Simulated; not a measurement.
# Sm2S2, PBE: a self-consistent calculation at fixed positions

Program: an electronic-structure code (development build), plane waves with its own PAW datasets. The cell matches entry 1538008 of the Crystallography Open Database, at 1.040 times its volume per atom.

## Input

Lengths are in Å, energies in eV and positions fractional. Keys for the starting density, mixing and convergence are left out.

```yaml
crystal:
  lattice:
    - [3.02191716, 3.02191716, 6.04383432]
    - [-3.02191716, 3.02191716, 0.0]
    - [3.02191716, 3.02191716, 0.0]
  atoms:
    - { symbol: Sm, position: [0.0, 0.5, 0.5], spin: 5.0 }
    - { symbol: Sm, position: [0.5, 0.0, 0.5], spin: 5.0 }
    - { symbol: S, position: [0.0, 0.0, 0.0], spin: 0.0 }
    - { symbol: S, position: [0.5, 0.5, 0.0], spin: 0.0 }
kpoints:
  mp_grid: { grid: [3, 4, 5], shift: [0.5, 0.5, 0.5] }
magnetization:
  spin_polarized: true
scf:
  occupations: { method: fermi_dirac, width: 0.0334 }
hamiltonian:
  pseudopotentials: { kind: paw }
  xc: pbe
basis:
  ecutwfc: 420
```

## Result

- Free energy: -18301.6338 eV per cell, -4575.4085 eV per atom (its zero depends on the PAW datasets)
- Energy extrapolated to zero smearing: -18301.5880 eV per cell
- Valence electrons: 44
- k-points at the start of the run: 16
- Spin: collinear
- Total spin moment of the cell: about 11.9 μB

Electrons near each atom are the smooth valence density's integral over a sphere (radii in Å: Sm 1.40, S 1.32). The spheres may overlap, only waves up to 11 Å⁻¹ are summed, and the values aren't ionic charges. The spin moments are the program's own, from other spheres that don't overlap.

| Atom | Electrons | Spin moment, μB |
|---|---|---|
| Sm 1 | 13.70 | 5.72 |
| Sm 2 | 13.70 | 5.72 |
| S 3 | 5.33 | -0.06 |
| S 4 | 5.33 | -0.06 |

Long-wave Fourier components of the smooth valence density, as its integral over the cell times exp(-iG·r), in electrons:

| h k l | d, Å | Re | Im |
|---|---|---|---|
| 0 0 1 | 3.489 | -13.2 | 0.00 |
| 1 1 0 | 3.489 | -13.2 | 0.00 |
| 1 -1 0 | 3.489 | -13.2 | 0.00 |
| 2 0 1 | 3.489 | -13.2 | 0.00 |
| 1 1 1 | 3.022 | 23.1 | 0.00 |
| 1 -1 1 | 3.022 | 23.1 | 0.00 |
| 2 0 0 | 3.022 | 23.1 | 0.00 |
| 0 2 0 | 2.137 | 13.8 | 0.00 |
| 1 1 -1 | 2.137 | 13.7 | 0.00 |
| 1 -1 -1 | 2.137 | 13.7 | 0.00 |
| 2 0 2 | 2.137 | 13.7 | 0.00 |
| 3 1 1 | 2.137 | 13.8 | 0.00 |
| 3 -1 1 | 2.137 | 13.8 | 0.00 |
| 0 2 1 | 1.822 | -7.99 | 0.00 |

This state isn't known to be the ground state. An open f shell has many self-consistent states, and a run often ends in a higher one.
